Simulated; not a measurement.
# Si2Mo2PrC, r2SCAN: a self-consistent calculation at fixed positions

Program: an electronic-structure code (development build), plane waves with its own PAW datasets. The cell is strained, with displaced atoms. It was generated, and needn't be a real material.

## Input

Lengths are in Å, energies in eV and positions fractional. Keys for the starting density, mixing and convergence are left out.

```yaml
crystal:
  lattice:
    - [4.255677, 0.042068, -0.113852]
    - [0.042068, 4.397743, 0.133366]
    - [-0.14615, 0.171199, 5.586938]
  atoms:
    - { symbol: Si, position: [0.492023, 0.496222, 0.281761] }
    - { symbol: Si, position: [0.493846, 0.504612, 0.715119] }
    - { symbol: Mo, position: [0.005283, 0.498197, 0.997141] }
    - { symbol: Mo, position: [0.510556, 0.009356, 0.995476] }
    - { symbol: Pr, position: [0.996296, 0.991646, 0.497338] }
    - { symbol: C, position: [0.030564, 0.978916, 0.005269] }
kpoints:
  mp_grid: { grid: [4, 4, 3], shift: [0.0, 0.0, 0.5] }
magnetization:
  spin_polarized: false
scf:
  occupations: { method: fermi_dirac, width: 0.0119 }
  lower_state_search: standard
hamiltonian:
  pseudopotentials: { kind: paw }
  xc: r2scan
basis:
  ecutwfc: 500
```

## Result

- Free energy: -18414.7553 eV per cell, -3069.1259 eV per atom (its zero depends on the PAW datasets)
- Energy extrapolated to zero smearing: -18414.7526 eV per cell
- Valence electrons: 53
- k-points at the start of the run: 26
- Spin: not polarised

Electrons near each atom are the smooth valence density's integral over a sphere (radii in Å: Si 1.40, Mo 1.40, Pr 1.40, C 1.06). The spheres may overlap, only waves up to 11 Å⁻¹ are summed, and the values aren't ionic charges.

| Atom | Electrons |
|---|---|
| Si 1 | 3.47 |
| Si 2 | 3.49 |
| Mo 3 | 12.75 |
| Mo 4 | 12.77 |
| Pr 5 | 10.35 |
| C 6 | 3.86 |

Long-wave Fourier components of the smooth valence density, as its integral over the cell times exp(-iG·r), in electrons:

| h k l | d, Å | Re | Im |
|---|---|---|---|
| 0 0 1 | 5.573 | 15.6 | 0.25 |
| 0 1 0 | 4.391 | 6.98 | 0.14 |
| 1 0 0 | 4.250 | 6.92 | -0.26 |
| 0 1 1 | 3.557 | -3.59 | -0.75 |
| 1 0 -1 | 3.471 | -3.38 | -0.07 |
| 0 1 -1 | 3.350 | -3.21 | -0.51 |
| 1 0 1 | 3.295 | -3.22 | -0.63 |
| 1 1 0 | 3.088 | -5.31 | 1.59 |
| 1 -1 0 | 3.021 | -5.51 | -0.45 |
| 0 0 2 | 2.787 | 19.6 | 0.65 |
| 1 -1 -1 | 2.751 | -17.1 | 0.26 |
| 1 1 1 | 2.706 | -16.5 | 0.05 |
| 1 1 -1 | 2.696 | -16.4 | 0.97 |
| 1 -1 1 | 2.571 | -15.4 | -0.63 |

This state isn't known to be the ground state.
